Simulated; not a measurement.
# Be2Mo2PrC, a composed functional: a self-consistent calculation at fixed positions

Program: an electronic-structure code (development build), plane waves with its own PAW datasets. The cell is disordered. It was generated, and needn't be a real material.

## Input

Lengths are in Å, energies in eV and positions fractional. Keys for the starting density, mixing and convergence are left out.

```yaml
crystal:
  lattice:
    - [2.129426, 0.333023, -3.785286]
    - [0.48163, 5.045787, 0.023824]
    - [4.60501, -0.035246, 0.428366]
  atoms:
    - { symbol: Be, position: [0.543561, 0.515237, 0.791767] }
    - { symbol: Be, position: [0.023958, 0.475966, 0.750179] }
    - { symbol: Mo, position: [0.559414, 0.724428, 0.312574] }
    - { symbol: Mo, position: [0.479679, 0.239462, 0.276906] }
    - { symbol: Pr, position: [0.176104, 0.982729, 0.922329] }
    - { symbol: C, position: [0.067171, 0.563705, 0.330432] }
kpoints:
  mp_grid: { grid: [5, 4, 4], shift: [0.5, 0.0, 0.5] }
magnetization:
  spin_polarized: false
scf:
  occupations: { method: cold, width: 0.2758 }
  lower_state_search: "off"
hamiltonian:
  pseudopotentials: { kind: paw }
  xc:
    exchange: { pbe: { weight: 1.0, kappa: 0.693, mu: 0.2489 } }
    correlation: lyp
basis:
  ecutwfc: 420
```

## Result

- Free energy: -17329.0306 eV per cell, -2888.1718 eV per atom (its zero depends on the PAW datasets)
- Energy extrapolated to zero smearing: -17328.9885 eV per cell
- Valence electrons: 49
- k-points at the start of the run: 40
- Spin: not polarised

Electrons near each atom are the smooth valence density's integral over a sphere (radii in Å: Be 1.31, Mo 1.40, Pr 1.40, C 1.06). The spheres may overlap, only waves up to 11 Å⁻¹ are summed, and the values aren't ionic charges.

| Atom | Electrons |
|---|---|
| Be 1 | 2.13 |
| Be 2 | 2.20 |
| Mo 3 | 12.91 |
| Mo 4 | 12.87 |
| Pr 5 | 10.71 |
| C 6 | 3.64 |

Long-wave Fourier components of the smooth valence density, as its integral over the cell times exp(-iG·r), in electrons:

| h k l | d, Å | Re | Im |
|---|---|---|---|
| 0 1 0 | 5.028 | 2.54 | 2.12 |
| 0 0 1 | 4.223 | 0.46 | -16.1 |
| 1 0 0 | 3.965 | -12.7 | -5.74 |
| 1 0 1 | 3.728 | 10.2 | 10.3 |
| 0 1 1 | 3.305 | 7.05 | 2.55 |
| 1 1 0 | 3.261 | -1.85 | -3.65 |
| 1 1 1 | 3.190 | 9.70 | 2.46 |
| 0 1 -1 | 3.167 | 6.65 | -5.73 |
| 1 -1 0 | 2.984 | 4.00 | -6.18 |
| 1 -1 1 | 2.832 | 2.06 | -6.62 |
| 0 2 0 | 2.514 | -6.17 | -3.17 |
| 1 0 -1 | 2.444 | 1.62 | -13.8 |
| 1 0 2 | 2.280 | 10.5 | -5.03 |
| 1 1 -1 | 2.225 | -0.02 | -5.59 |

This state isn't known to be the ground state.
